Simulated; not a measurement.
# Tl4Hf2Se5Pt, r2SCAN: a self-consistent calculation at fixed positions

Program: an electronic-structure code (development build), plane waves with its own PAW datasets. The cell is a crystal's, with a point defect. It was generated, and needn't be a real material.

## Input

Lengths are in Å, energies in eV and positions fractional. Keys for the starting density, mixing and convergence are left out.

```yaml
crystal:
  lattice:
    - [8.353169, -0.171248, 0.090586]
    - [-0.081508, 4.013473, 0.00912]
    - [-1.291045, 0.053616, 10.215523]
  atoms:
    - { symbol: Tl, position: [0.116236, 0.330429, 0.660917] }
    - { symbol: Tl, position: [0.935719, 0.691924, 0.346503] }
    - { symbol: Tl, position: [0.761075, 0.281292, 0.973998] }
    - { symbol: Tl, position: [0.257968, 0.701848, 0.024211] }
    - { symbol: Hf, position: [0.375957, 0.290412, 0.326285] }
    - { symbol: Hf, position: [0.603058, 0.767769, 0.62694] }
    - { symbol: Se, position: [0.107782, 0.23726, 0.22359] }
    - { symbol: Se, position: [0.86489, 0.785948, 0.810196] }
    - { symbol: Se, position: [0.433058, 0.221748, 0.801201] }
    - { symbol: Se, position: [0.55282, 0.807069, 0.183057] }
    - { symbol: Se, position: [0.72047, 0.290501, 0.52451] }
    - { symbol: Pt, position: [0.289835, 0.762459, 0.510693] }
kpoints:
  mp_grid: { grid: [2, 5, 2], shift: [0.5, 0.5, 0.5] }
magnetization:
  spin_polarized: false
scf:
  occupations: { method: fermi_dirac }
  lower_state_search: "off"
hamiltonian:
  pseudopotentials: { kind: paw }
  xc: r2scan
basis:
  ecutwfc: 500
```

## Result

- Free energy: -117235.6664 eV per cell, -9769.6389 eV per atom (its zero depends on the PAW datasets)
- Energy extrapolated to zero smearing: -117235.6531 eV per cell
- Valence electrons: 202
- k-points at the start of the run: 10
- Spin: not polarised

Electrons near each atom are the smooth valence density's integral over a sphere (radii in Å: Tl 1.40, Hf 1.40, Se 1.40, Pt 1.40). The spheres may overlap, only waves up to 11 Å⁻¹ are summed, and the values aren't ionic charges.

| Atom | Electrons |
|---|---|
| Tl 1 | 11.19 |
| Tl 2 | 11.24 |
| Tl 3 | 11.23 |
| Tl 4 | 11.21 |
| Hf 5 | 23.75 |
| Hf 6 | 23.83 |
| Se 7 | 15.25 |
| Se 8 | 15.04 |
| Se 9 | 14.91 |
| Se 10 | 14.95 |
| Se 11 | 15.24 |
| Pt 12 | 16.98 |

Long-wave Fourier components of the smooth valence density, as its integral over the cell times exp(-iG·r), in electrons:

| h k l | d, Å | Re | Im |
|---|---|---|---|
| 0 0 1 | 10.229 | -31.1 | -0.58 |
| 1 0 0 | 8.294 | -30.2 | -6.41 |
| 1 0 -1 | 6.836 | 41.9 | 5.99 |
| 1 0 1 | 6.109 | -15.5 | 0.40 |
| 0 0 2 | 5.114 | -17.3 | -6.53 |
| 1 0 -2 | 4.594 | -9.84 | -2.37 |
| 2 0 0 | 4.147 | -9.14 | 4.37 |
| 1 0 2 | 4.146 | 8.21 | 22.5 |
| 0 1 0 | 4.011 | -6.21 | 1.10 |
| 2 0 -1 | 4.006 | 0.57 | 16.1 |
| 0 1 1 | 3.741 | -9.40 | 0.95 |
| 0 1 -1 | 3.727 | 21.9 | -7.68 |
| 2 0 1 | 3.699 | 8.84 | -0.48 |
| 1 -1 0 | 3.669 | 10.7 | 8.81 |

This state isn't known to be the ground state.
